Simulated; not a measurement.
# YRbS2, r2SCAN: a self-consistent calculation at fixed positions

Program: an electronic-structure code (development build), plane waves with its own PAW datasets. The cell matches entry 2105804 of the Crystallography Open Database, at 0.976 times its volume per atom.

## Input

Lengths are in Å, energies in eV and positions fractional. Keys for the starting density, mixing and convergence are left out.

```yaml
crystal:
  lattice:
    - [4.011071, 0.0, 0.0]
    - [-2.005535, 3.473696, 0.0]
    - [-2.005535, 1.157899, 7.546196]
  atoms:
    - { symbol: "Y", position: [0.5, 0.5, 0.5] }
    - { symbol: Rb, position: [0.0, 0.0, 0.0] }
    - { symbol: S, position: [0.2309, 0.7691, 0.6927] }
    - { symbol: S, position: [0.7691, 0.2309, 0.3073] }
kpoints:
  mp_grid: { grid: [5, 5, 3], shift: [0.5, 0.5, 0.0] }
magnetization:
  spin_polarized: false
scf:
  occupations: { method: fermi_dirac }
  lower_state_search: "off"
hamiltonian:
  pseudopotentials: { kind: paw }
  xc: r2scan
basis:
  ecutwfc: 500
```

## Result

- Free energy: -8957.9840 eV per cell, -2239.4960 eV per atom (its zero depends on the PAW datasets)
- Energy extrapolated to zero smearing: -8957.9840 eV per cell
- Valence electrons: 32
- k-points at the start of the run: 24
- Spin: not polarised

Electrons near each atom are the smooth valence density's integral over a sphere (radii in Å: Y 1.40, Rb 1.40, S 1.32). The spheres may overlap, only waves up to 11 Å⁻¹ are summed, and the values aren't ionic charges.

| Atom | Electrons |
|---|---|
| Y 1 | 8.82 |
| Rb 2 | 7.49 |
| S 3 | 5.45 |
| S 4 | 5.45 |

Long-wave Fourier components of the smooth valence density, as its integral over the cell times exp(-iG·r), in electrons:

| h k l | d, Å | Re | Im |
|---|---|---|---|
| 0 0 1 | 7.546 | -5.55 | 0.00 |
| 0 0 2 | 3.773 | 6.17 | 0.00 |
| 1 0 0 | 3.433 | -0.26 | 0.00 |
| 0 1 0 | 3.433 | -0.26 | 0.00 |
| 1 -1 -1 | 3.433 | -0.26 | 0.00 |
| 1 0 -1 | 3.321 | 4.32 | 0.00 |
| 0 1 1 | 3.321 | 4.32 | 0.00 |
| 1 -1 0 | 3.321 | 4.32 | 0.00 |
| 1 0 1 | 2.961 | 14.0 | 0.00 |
| 0 1 -1 | 2.961 | 14.0 | 0.00 |
| 1 -1 -2 | 2.961 | 14.0 | 0.00 |
| 0 1 2 | 2.756 | 1.58 | 0.00 |
| 1 0 -2 | 2.756 | 1.58 | 0.00 |
| 1 -1 1 | 2.756 | 1.57 | 0.00 |

This state isn't known to be the ground state.
